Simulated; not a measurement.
# B2Sn5Rh6, PBE: a self-consistent calculation at fixed positions

Program: an electronic-structure code (development build), plane waves with its own PAW datasets. The cell is a slab in vacuum. It was generated, and needn't be a real material.

## Input

Lengths are in Å, energies in eV and positions fractional. Keys for the starting density, mixing and convergence are left out.

```yaml
crystal:
  lattice:
    - [5.514181, 0.0, 0.0]
    - [-0.437117, -6.601003, 0.0]
    - [0.0, 0.0, 13.435245]
  atoms:
    - { symbol: B, position: [0.470737, 0.072672, 0.044911] }
    - { symbol: Sn, position: [0.008653, 0.676823, 0.044564] }
    - { symbol: Sn, position: [0.983699, 0.793386, 0.289229] }
    - { symbol: Sn, position: [0.995578, 0.28084, 0.207181] }
    - { symbol: B, position: [0.003888, 0.089067, 0.059698] }
    - { symbol: Sn, position: [0.502071, 0.603315, 0.190882] }
    - { symbol: Sn, position: [0.499095, 0.075149, 0.324661] }
    - { symbol: Rh, position: [0.266666, 0.958198, 0.145073] }
    - { symbol: Rh, position: [0.729175, 0.475797, 0.347761] }
    - { symbol: Rh, position: [0.278965, 0.320572, 0.046037] }
    - { symbol: Rh, position: [0.760713, 0.930381, 0.147262] }
    - { symbol: Rh, position: [0.232835, 0.460917, 0.344772] }
    - { symbol: Rh, position: [0.776485, 0.351534, 0.052992] }
kpoints:
  mp_grid: { grid: [3, 3, 1], shift: [0.5, 0.0, 0.0] }
magnetization:
  spin_polarized: false
scf:
  occupations: { method: fermi_dirac }
  lower_state_search: "off"
hamiltonian:
  pseudopotentials: { kind: paw }
  xc: pbe
basis:
  ecutwfc: 420
```

## Result

- Free energy: -68846.7535 eV per cell, -5295.9041 eV per atom (its zero depends on the PAW datasets)
- Energy extrapolated to zero smearing: -68846.6439 eV per cell
- Valence electrons: 178
- k-points at the start of the run: 5
- Spin: not polarised

Electrons near each atom are the smooth valence density's integral over a sphere (radii in Å: B 1.15, Sn 1.40, Rh 1.40). The spheres may overlap, only waves up to 11 Å⁻¹ are summed, and the values aren't ionic charges.

| Atom | Electrons |
|---|---|
| B 1 | 2.98 |
| Sn 2 | 12.40 |
| Sn 3 | 12.43 |
| Sn 4 | 12.58 |
| B 5 | 3.07 |
| Sn 6 | 12.37 |
| Sn 7 | 12.11 |
| Rh 8 | 16.85 |
| Rh 9 | 16.23 |
| Rh 10 | 16.50 |
| Rh 11 | 16.76 |
| Rh 12 | 16.21 |
| Rh 13 | 16.47 |

Long-wave Fourier components of the smooth valence density, as its integral over the cell times exp(-iG·r), in electrons:

| h k l | d, Å | Re | Im |
|---|---|---|---|
| 0 0 1 | 13.435 | 50.3 | -120 |
| 0 0 2 | 6.718 | -17.3 | -27.3 |
| 0 1 0 | 6.601 | -16.1 | -11.7 |
| 0 1 1 | 5.925 | 7.81 | -2.40 |
| 0 1 -1 | 5.925 | 9.05 | -13.0 |
| 1 0 0 | 5.502 | 10.4 | 0.58 |
| 1 0 1 | 5.092 | 13.4 | -5.45 |
| 1 0 -1 | 5.092 | 9.81 | 2.24 |
| 0 1 2 | 4.708 | -7.41 | -41.2 |
| 0 1 -2 | 4.708 | -12.3 | 10.7 |
| 0 0 3 | 4.478 | 27.2 | -28.4 |
| 1 -1 0 | 4.371 | -0.08 | -10.9 |
| 1 0 2 | 4.257 | 4.27 | -9.96 |
| 1 0 -2 | 4.257 | 4.22 | 4.84 |

This state isn't known to be the ground state.
